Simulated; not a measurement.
# Tl2Ba3Cl2O5Br, a composed functional: a self-consistent calculation at fixed positions

Program: an electronic-structure code (development build), plane waves with its own PAW datasets. The cell is a crystal's, with a point defect. It was generated, and needn't be a real material.

## Input

Lengths are in Å, energies in eV and positions fractional. Keys for the starting density, mixing and convergence are left out.

```yaml
crystal:
  lattice:
    - [-0.018066, 4.560359, 0.002069]
    - [4.552132, -0.018066, 0.002881]
    - [2.258632, 2.265113, -13.27343]
  atoms:
    - { symbol: Tl, position: [0.59479, 0.559039, 0.852784] }
    - { symbol: Tl, position: [0.403775, 0.415151, 0.168181] }
    - { symbol: Ba, position: [0.003703, 0.995446, 0.984043] }
    - { symbol: Ba, position: [0.166664, 0.170587, 0.666719] }
    - { symbol: Ba, position: [0.855854, 0.835622, 0.335477] }
    - { symbol: Cl, position: [0.691706, 0.722467, 0.582849] }
    - { symbol: Cl, position: [0.27487, 0.298568, 0.426103] }
    - { symbol: O, position: [0.525492, 0.507179, 0.992913] }
    - { symbol: O, position: [0.599557, 0.080448, 0.816984] }
    - { symbol: O, position: [0.10947, 0.599643, 0.821797] }
    - { symbol: O, position: [0.412628, 0.905226, 0.174196] }
    - { symbol: O, position: [0.910779, 0.395111, 0.183233] }
    - { symbol: Br, position: [0.645449, 0.27723, 0.467551] }
kpoints:
  mp_grid: { grid: [4, 4, 2], shift: [0.5, 0.0, 0.0] }
magnetization:
  spin_polarized: false
scf:
  occupations: { method: fermi_dirac }
  lower_state_search: "off"
hamiltonian:
  pseudopotentials: { kind: paw }
  xc: { exchange: { rpw86: 0.25, b88: 0.75 }, correlation: lyp }
basis:
  ecutwfc: 420
```

## Result

- Free energy: -48721.4884 eV per cell, -3747.8068 eV per atom (its zero depends on the PAW datasets)
- Energy extrapolated to zero smearing: -48721.4572 eV per cell
- Valence electrons: 107
- k-points at the start of the run: 16
- Spin: not polarised

Electrons near each atom are the smooth valence density's integral over a sphere (radii in Å: Tl 1.40, Ba 1.40, Cl 1.28, O 0.95, Br 1.40). The spheres may overlap, only waves up to 11 Å⁻¹ are summed, and the values aren't ionic charges.

| Atom | Electrons |
|---|---|
| Tl 1 | 11.60 |
| Tl 2 | 11.25 |
| Ba 3 | 7.26 |
| Ba 4 | 7.30 |
| Ba 5 | 7.38 |
| Cl 6 | 6.29 |
| Cl 7 | 6.73 |
| O 8 | 5.71 |
| O 9 | 5.53 |
| O 10 | 5.53 |
| O 11 | 5.51 |
| O 12 | 5.52 |
| Br 13 | 6.94 |

Long-wave Fourier components of the smooth valence density, as its integral over the cell times exp(-iG·r), in electrons:

| h k l | d, Å | Re | Im |
|---|---|---|---|
| 0 0 1 | 13.276 | 11.3 | -0.55 |
| 0 0 2 | 6.638 | -5.86 | 4.94 |
| 1 0 0 | 4.495 | -14.2 | 3.73 |
| 1 0 1 | 4.494 | -10.7 | -2.47 |
| 0 1 0 | 4.487 | -13.4 | -5.10 |
| 0 1 1 | 4.486 | -13.2 | 5.79 |
| 0 0 3 | 4.425 | -21.6 | 2.96 |
| 1 0 -1 | 4.055 | -2.29 | -1.97 |
| 1 0 2 | 4.052 | -11.1 | 5.35 |
| 0 1 -1 | 4.050 | -3.62 | 3.57 |
| 0 1 2 | 4.046 | -4.53 | -3.65 |
| 1 0 -2 | 3.461 | 7.59 | 3.44 |
| 0 1 -2 | 3.458 | 5.88 | 0.15 |
| 1 0 3 | 3.458 | 10.8 | -1.20 |

This state isn't known to be the ground state.
